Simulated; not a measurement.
# O8Ca2Ge2Li4, r2SCAN: a self-consistent calculation at fixed positions

Program: an electronic-structure code (development build), plane waves with its own PAW datasets. The cell is a slab in vacuum. It was generated, and needn't be a real material.

## Input

Lengths are in Å, energies in eV and positions fractional. Keys for the starting density, mixing and convergence are left out.

```yaml
crystal:
  lattice:
    - [5.008231, 0.0, 0.0]
    - [-2.230435, -4.453717, 0.0]
    - [0.0, 0.0, 24.87893782]
  atoms:
    - { symbol: O, position: [0.283772, 0.1055, 0.43886711] }
    - { symbol: O, position: [0.676208, 0.738708, 0.60441999] }
    - { symbol: O, position: [0.708751, 0.691695, 0.48947434] }
    - { symbol: O, position: [0.086751, 0.313467, 0.65834554] }
    - { symbol: O, position: [0.728056, 0.845278, 0.3730823] }
    - { symbol: O, position: [0.135963, 0.503593, 0.5389227] }
    - { symbol: O, position: [0.069337, 0.523198, 0.38988471] }
    - { symbol: O, position: [0.453479, 0.146901, 0.55759706] }
    - { symbol: Ca, position: [0.814292, 0.207701, 0.46486227] }
    - { symbol: Ca, position: [0.208082, 0.829548, 0.62818295] }
    - { symbol: Ge, position: [0.10583, 0.872631, 0.38120574] }
    - { symbol: Ge, position: [0.501967, 0.523773, 0.54844203] }
    - { symbol: Li, position: [0.774131, 0.223114, 0.34165446] }
    - { symbol: Li, position: [0.153046, 0.856726, 0.50710902] }
    - { symbol: Li, position: [0.454445, 0.536583, 0.42171321] }
    - { symbol: Li, position: [0.83365, 0.153084, 0.58502715] }
kpoints:
  mp_grid: { grid: [4, 4, 1], shift: [0.0, 0.0, 0.0] }
magnetization:
  spin_polarized: false
scf:
  occupations: { method: fermi_dirac }
  lower_state_search: "off"
hamiltonian:
  pseudopotentials: { kind: paw }
  xc: r2scan
efield:
  axis: 3
  dipole_correction: true
  amplitude: -0.253
basis:
  ecutwfc: 500
```

## Result

- Free energy: -17628.9761 eV per cell, -1101.8110 eV per atom (its zero depends on the PAW datasets)
- Energy extrapolated to zero smearing: -17628.8247 eV per cell
- Valence electrons: 108
- k-points at the start of the run: 10
- Spin: not polarised

Electrons near each atom are the smooth valence density's integral over a sphere (radii in Å: O 0.95, Ca 1.40, Ge 1.40, Li 1.40). The spheres may overlap, only waves up to 11 Å⁻¹ are summed, and the values aren't ionic charges.

| Atom | Electrons |
|---|---|
| O 1 | 5.71 |
| O 2 | 5.75 |
| O 3 | 5.77 |
| O 4 | 5.39 |
| O 5 | 5.67 |
| O 6 | 5.76 |
| O 7 | 5.82 |
| O 8 | 5.77 |
| Ca 9 | 8.40 |
| Ca 10 | 8.36 |
| Ge 11 | 14.28 |
| Ge 12 | 14.82 |
| Li 13 | 2.95 |
| Li 14 | 3.62 |
| Li 15 | 3.48 |
| Li 16 | 3.43 |

Long-wave Fourier components of the smooth valence density, as its integral over the cell times exp(-iG·r), in electrons:

| h k l | d, Å | Re | Im |
|---|---|---|---|
| 0 0 1 | 24.879 | -89.4 | -0.94 |
| 0 0 2 | 12.440 | 45.0 | 1.34 |
| 0 0 3 | 8.293 | -0.43 | 0.14 |
| 0 0 4 | 6.220 | -22.9 | -4.71 |
| 0 0 5 | 4.976 | 20.8 | 11.4 |
| 1 0 0 | 4.478 | 5.19 | -6.14 |
| 0 1 0 | 4.454 | -1.73 | 10.7 |
| 1 0 1 | 4.407 | 3.44 | -4.23 |
| 1 0 -1 | 4.407 | -4.26 | 11.5 |
| 0 1 1 | 4.384 | 7.04 | -15.6 |
| 0 1 -1 | 4.384 | -0.11 | -0.23 |
| 1 -1 0 | 4.249 | 6.81 | -2.20 |
| 1 0 2 | 4.213 | -13.4 | 16.9 |
| 1 0 -2 | 4.213 | -6.52 | -12.6 |

This state isn't known to be the ground state.
